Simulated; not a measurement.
# F6CuSn, PBE +U: a self-consistent calculation at fixed positions

Program: an electronic-structure code (development build), plane waves with its own PAW datasets. The cell is strained, with displaced atoms. It was generated, and needn't be a real material.

## Input

Lengths are in Å, energies in eV and positions fractional. Keys for the starting density, mixing and convergence are left out.

```yaml
crystal:
  lattice:
    - [2.49141, 4.355262, -0.001208]
    - [-2.493427, 4.356427, -0.054808]
    - [-2.444622, 1.423486, 4.405392]
  atoms:
    - { symbol: F, position: [0.375135, 0.583681, 0.211357] }
    - { symbol: F, position: [0.012354, 0.173618, 0.215524] }
    - { symbol: F, position: [0.785379, 0.760452, 0.242536] }
    - { symbol: F, position: [0.646087, 0.402169, 0.78834] }
    - { symbol: F, position: [0.015068, 0.794988, 0.761389] }
    - { symbol: F, position: [0.211117, 0.211994, 0.795854] }
    - { symbol: Cu, position: [0.481379, 0.027097, 0.452484], spin: 1.0 }
    - { symbol: Sn, position: [0.052039, 0.97059, 0.020941] }
kpoints:
  mp_grid: { grid: [4, 5, 4], shift: [0.0, 0.5, 0.5] }
magnetization:
  spin_polarized: true
scf:
  occupations: { method: fermi_dirac }
hamiltonian:
  pseudopotentials: { kind: paw }
  xc: pbe
  hubbard:
    projectors: all-electron-ortho-atomic
    sites: [{ species: Cu, l: d, u_eff: 5.04 }]
basis:
  ecutwfc: 420
```

## Result

- Free energy: -17490.8678 eV per cell, -2186.3585 eV per atom (its zero depends on the PAW datasets)
- Energy extrapolated to zero smearing: -17490.8535 eV per cell
- Valence electrons: 75
- k-points at the start of the run: 40
- Spin: collinear
- Total spin moment of the cell: about 1.0 μB

Electrons near each atom are the smooth valence density's integral over a sphere (radii in Å: F 0.96, Cu 1.40, Sn 1.40). The spheres may overlap, only waves up to 11 Å⁻¹ are summed, and the values aren't ionic charges. The spin moments are the program's own, from other spheres that don't overlap.

| Atom | Electrons | Spin moment, μB |
|---|---|---|
| F 1 | 7.09 | 0.01 |
| F 2 | 6.91 | 0.02 |
| F 3 | 6.67 | 0.11 |
| F 4 | 6.78 | 0.03 |
| F 5 | 6.70 | 0.05 |
| F 6 | 6.82 | 0.04 |
| Cu 7 | 17.67 | 0.70 |
| Sn 8 | 15.57 | 0.00 |

Eigenvalues of the Hubbard occupation matrices (spin up; spin down):

- Cu 7 3d: 0.99 1.00 1.00 1.00 1.00; 0.30 1.00 1.00 1.00 1.00

Long-wave Fourier components of the smooth valence density, as its integral over the cell times exp(-iG·r), in electrons:

| h k l | d, Å | Re | Im |
|---|---|---|---|
| 0 0 1 | 4.441 | 1.59 | -6.11 |
| 1 1 0 | 4.156 | -0.90 | -1.88 |
| 1 0 0 | 4.129 | 0.64 | -5.46 |
| 0 1 1 | 4.085 | -0.14 | -3.63 |
| 0 1 0 | 3.671 | 20.4 | -0.79 |
| 1 1 1 | 3.624 | 22.0 | 0.23 |
| 1 0 -1 | 3.607 | 21.5 | -6.73 |
| 1 1 -1 | 2.662 | 24.3 | -6.46 |
| 1 0 1 | 2.655 | 21.5 | 1.68 |
| 0 1 2 | 2.607 | 25.2 | 3.76 |
| 1 2 1 | 2.509 | 3.70 | -1.57 |
| 2 1 0 | 2.509 | 13.3 | -2.87 |
| 1 -1 -1 | 2.492 | 4.71 | 0.56 |
| 0 1 -1 | 2.295 | -11.4 | 5.77 |

This state isn't known to be the ground state.
